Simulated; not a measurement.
# OsF6K, r2SCAN: a self-consistent calculation at fixed positions

Program: an electronic-structure code (development build), plane waves with its own PAW datasets. The cell matches entry 4031639 of the Crystallography Open Database, at 1.038 times its volume per atom.

## Input

Lengths are in Å, energies in eV and positions fractional. Keys for the starting density, mixing and convergence are left out.

```yaml
crystal:
  lattice:
    - [5.05273, 0.0, 0.0]
    - [-0.631525, 5.013106, 0.0]
    - [-0.631525, -0.716068, 4.961708]
  atoms:
    - { symbol: Os, position: [0.0, 0.0, 0.0] }
    - { symbol: F, position: [0.717, 0.789, 0.103] }
    - { symbol: F, position: [0.103, 0.717, 0.789] }
    - { symbol: F, position: [0.789, 0.103, 0.717] }
    - { symbol: F, position: [0.283, 0.211, 0.897] }
    - { symbol: F, position: [0.897, 0.283, 0.211] }
    - { symbol: F, position: [0.211, 0.897, 0.283] }
    - { symbol: K, position: [0.5, 0.5, 0.5] }
kpoints:
  mp_grid: { grid: [4, 4, 4], shift: [0.5, 0.5, 0.5] }
magnetization:
  spin_polarized: false
scf:
  occupations: { method: fermi_dirac, width: 0.0576 }
  lower_state_search: "off"
hamiltonian:
  pseudopotentials: { kind: paw }
  xc: r2scan
basis:
  ecutwfc: 500
```

## Result

- Free energy: -17798.6184 eV per cell, -2224.8273 eV per atom (its zero depends on the PAW datasets)
- Energy extrapolated to zero smearing: -17798.5228 eV per cell
- Valence electrons: 67
- k-points at the start of the run: 12
- Spin: not polarised

Electrons near each atom are the smooth valence density's integral over a sphere (radii in Å: Os 1.40, F 0.96, K 1.40). The spheres may overlap, only waves up to 11 Å⁻¹ are summed, and the values aren't ionic charges.

| Atom | Electrons |
|---|---|
| Os 1 | 16.32 |
| F 2 | 6.78 |
| F 3 | 6.78 |
| F 4 | 6.78 |
| F 5 | 6.78 |
| F 6 | 6.78 |
| F 7 | 6.78 |
| K 8 | 7.78 |

Long-wave Fourier components of the smooth valence density, as its integral over the cell times exp(-iG·r), in electrons:

| h k l | d, Å | Re | Im |
|---|---|---|---|
| 0 0 1 | 4.962 | 16.2 | 0.00 |
| 0 1 0 | 4.962 | 16.2 | 0.00 |
| 1 0 0 | 4.962 | 16.2 | 0.00 |
| 1 0 -1 | 3.789 | 13.6 | 0.00 |
| 1 -1 0 | 3.789 | 13.6 | 0.00 |
| 0 1 -1 | 3.789 | 13.6 | 0.00 |
| 0 1 1 | 3.282 | 17.2 | 0.00 |
| 1 0 1 | 3.282 | 17.2 | 0.00 |
| 1 1 0 | 3.282 | 17.2 | 0.00 |
| 1 1 -1 | 3.012 | 10.5 | 0.00 |
| 1 -1 1 | 3.012 | 10.5 | 0.00 |
| 1 -1 -1 | 3.012 | 10.5 | 0.00 |
| 1 1 1 | 2.526 | -19.8 | 0.00 |
| 0 0 2 | 2.481 | -3.52 | 0.00 |

This state isn't known to be the ground state.
